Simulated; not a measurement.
# B3F8, PBE: a self-consistent calculation at fixed positions

Program: an electronic-structure code (development build), plane waves with its own PAW datasets. The cell is a crystal's, with a point defect. It was generated, and needn't be a real material.

## Input

Lengths are in Å, energies in eV and positions fractional. Keys for the starting density, mixing and convergence are left out.

```yaml
crystal:
  lattice:
    - [5.49183, 0.02481, -0.02595]
    - [0.029531, 6.47986, 0.094703]
    - [-1.067937, 0.063607, 4.739156]
  atoms:
    - { symbol: B, position: [0.851606, 0.560465, 0.00572] }
    - { symbol: B, position: [0.353448, 0.932386, 0.499312] }
    - { symbol: B, position: [0.115038, 0.419668, 0.002947] }
    - { symbol: F, position: [0.72917, 0.212548, 0.666694] }
    - { symbol: F, position: [0.783453, 0.703025, 0.843552] }
    - { symbol: F, position: [0.271599, 0.799769, 0.323675] }
    - { symbol: F, position: [0.24101, 0.311148, 0.168325] }
    - { symbol: F, position: [0.722667, 0.029348, 0.265922] }
    - { symbol: F, position: [0.749107, 0.536068, 0.231272] }
    - { symbol: F, position: [0.251021, 0.966068, 0.711022] }
    - { symbol: F, position: [0.242431, 0.470685, 0.779321] }
kpoints:
  mp_grid: { grid: [4, 3, 4], shift: [0.0, 0.0, 0.5] }
magnetization:
  spin_polarized: false
scf:
  occupations: { method: fermi_dirac }
  lower_state_search: "off"
hamiltonian:
  pseudopotentials: { kind: paw }
  xc: pbe
basis:
  ecutwfc: 420
```

## Result

- Free energy: -6930.8698 eV per cell, -630.0791 eV per atom (its zero depends on the PAW datasets)
- Energy extrapolated to zero smearing: -6930.7870 eV per cell
- Valence electrons: 65
- k-points at the start of the run: 24
- Spin: not polarised

Electrons near each atom are the smooth valence density's integral over a sphere (radii in Å: B 1.15, F 0.96). The spheres may overlap, only waves up to 11 Å⁻¹ are summed, and the values aren't ionic charges.

| Atom | Electrons |
|---|---|
| B 1 | 5.91 |
| B 2 | 5.23 |
| B 3 | 5.77 |
| F 4 | 6.43 |
| F 5 | 6.93 |
| F 6 | 6.86 |
| F 7 | 6.97 |
| F 8 | 6.43 |
| F 9 | 6.81 |
| F 10 | 6.80 |
| F 11 | 6.76 |

Long-wave Fourier components of the smooth valence density, as its integral over the cell times exp(-iG·r), in electrons:

| h k l | d, Å | Re | Im |
|---|---|---|---|
| 0 1 0 | 6.478 | -3.14 | 0.96 |
| 1 0 0 | 5.351 | 0.88 | -1.11 |
| 0 0 1 | 4.732 | 2.51 | -0.71 |
| 1 1 0 | 4.157 | -5.64 | -0.68 |
| 1 -1 0 | 4.095 | -4.97 | -1.57 |
| 1 0 -1 | 4.022 | 1.67 | -0.25 |
| 0 1 1 | 3.875 | -10.9 | -0.26 |
| 0 1 -1 | 3.769 | -12.1 | -0.08 |
| 1 -1 -1 | 3.437 | 8.93 | 1.61 |
| 1 1 -1 | 3.397 | -11.9 | 1.49 |
| 0 2 0 | 3.239 | 4.96 | 2.52 |
| 1 0 1 | 3.206 | 7.06 | 3.48 |
| 1 1 1 | 2.907 | -14.8 | 3.36 |
| 1 -1 1 | 2.841 | 12.9 | 1.42 |

This state isn't known to be the ground state.
